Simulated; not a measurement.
# Ca2B6Be2, r2SCAN: a self-consistent calculation at fixed positions

Program: an electronic-structure code (development build), plane waves with its own PAW datasets. The cell is a known structure type with other elements put in, at an estimated volume, with no exact symmetry. It was generated, and needn't be a real material.

## Input

Lengths are in Å, energies in eV and positions fractional. Keys for the starting density, mixing and convergence are left out.

```yaml
crystal:
  lattice:
    - [5.03269289, -0.16183395, 0.04477394]
    - [-2.65649905, 4.33391429, -0.05618554]
    - [0.04487951, -0.03911993, 4.96160694]
  atoms:
    - { symbol: Ca, position: [0.313182, 0.66167, 0.258403] }
    - { symbol: Ca, position: [0.663307, 0.3675, 0.742954] }
    - { symbol: B, position: [0.761817, 0.529891, 0.231778] }
    - { symbol: B, position: [0.228489, 0.75651, 0.77791] }
    - { symbol: B, position: [0.449019, 0.244727, 0.239963] }
    - { symbol: B, position: [0.235861, 0.438769, 0.749191] }
    - { symbol: B, position: [0.788574, 0.247583, 0.278074] }
    - { symbol: B, position: [0.538514, 0.76759, 0.743883] }
    - { symbol: Be, position: [0.015087, 0.037871, 0.020744] }
    - { symbol: Be, position: [0.006885, 0.010157, 0.476855] }
kpoints:
  mp_grid: { grid: [4, 4, 4], shift: [0.5, 0.0, 0.5] }
magnetization:
  spin_polarized: false
scf:
  occupations: { method: fermi_dirac }
  lower_state_search: "off"
hamiltonian:
  pseudopotentials: { kind: paw }
  xc: r2scan
basis:
  ecutwfc: 500
```

## Result

- Free energy: -4764.6361 eV per cell, -476.4636 eV per atom (its zero depends on the PAW datasets)
- Energy extrapolated to zero smearing: -4764.5882 eV per cell
- Valence electrons: 42
- k-points at the start of the run: 32
- Spin: not polarised

Electrons near each atom are the smooth valence density's integral over a sphere (radii in Å: Ca 1.40, B 1.15, Be 1.31). The spheres may overlap, only waves up to 11 Å⁻¹ are summed, and the values aren't ionic charges.

| Atom | Electrons |
|---|---|
| Ca 1 | 8.91 |
| Ca 2 | 8.92 |
| B 3 | 3.55 |
| B 4 | 3.23 |
| B 5 | 3.37 |
| B 6 | 3.32 |
| B 7 | 3.21 |
| B 8 | 3.39 |
| Be 9 | 1.84 |
| Be 10 | 1.81 |

Long-wave Fourier components of the smooth valence density, as its integral over the cell times exp(-iG·r), in electrons:

| h k l | d, Å | Re | Im |
|---|---|---|---|
| 0 0 1 | 4.961 | -0.45 | -0.35 |
| 1 -1 0 | 4.452 | -6.63 | -0.75 |
| 0 1 0 | 4.246 | -10.3 | 0.05 |
| 1 0 0 | 4.206 | -7.35 | -0.84 |
| 1 -1 1 | 3.352 | 5.51 | 1.24 |
| 1 -1 -1 | 3.276 | -4.89 | -2.02 |
| 0 1 -1 | 3.250 | -3.99 | 1.03 |
| 1 0 1 | 3.219 | -5.16 | -1.57 |
| 0 1 1 | 3.202 | 4.30 | -0.57 |
| 1 0 -1 | 3.197 | 5.59 | 0.81 |
| 1 -2 0 | 2.538 | 10.5 | 3.12 |
| 2 -1 0 | 2.512 | 10.3 | 2.01 |
| 0 0 2 | 2.480 | -15.0 | 0.36 |
| 1 1 0 | 2.401 | 10.1 | -0.61 |

This state isn't known to be the ground state.
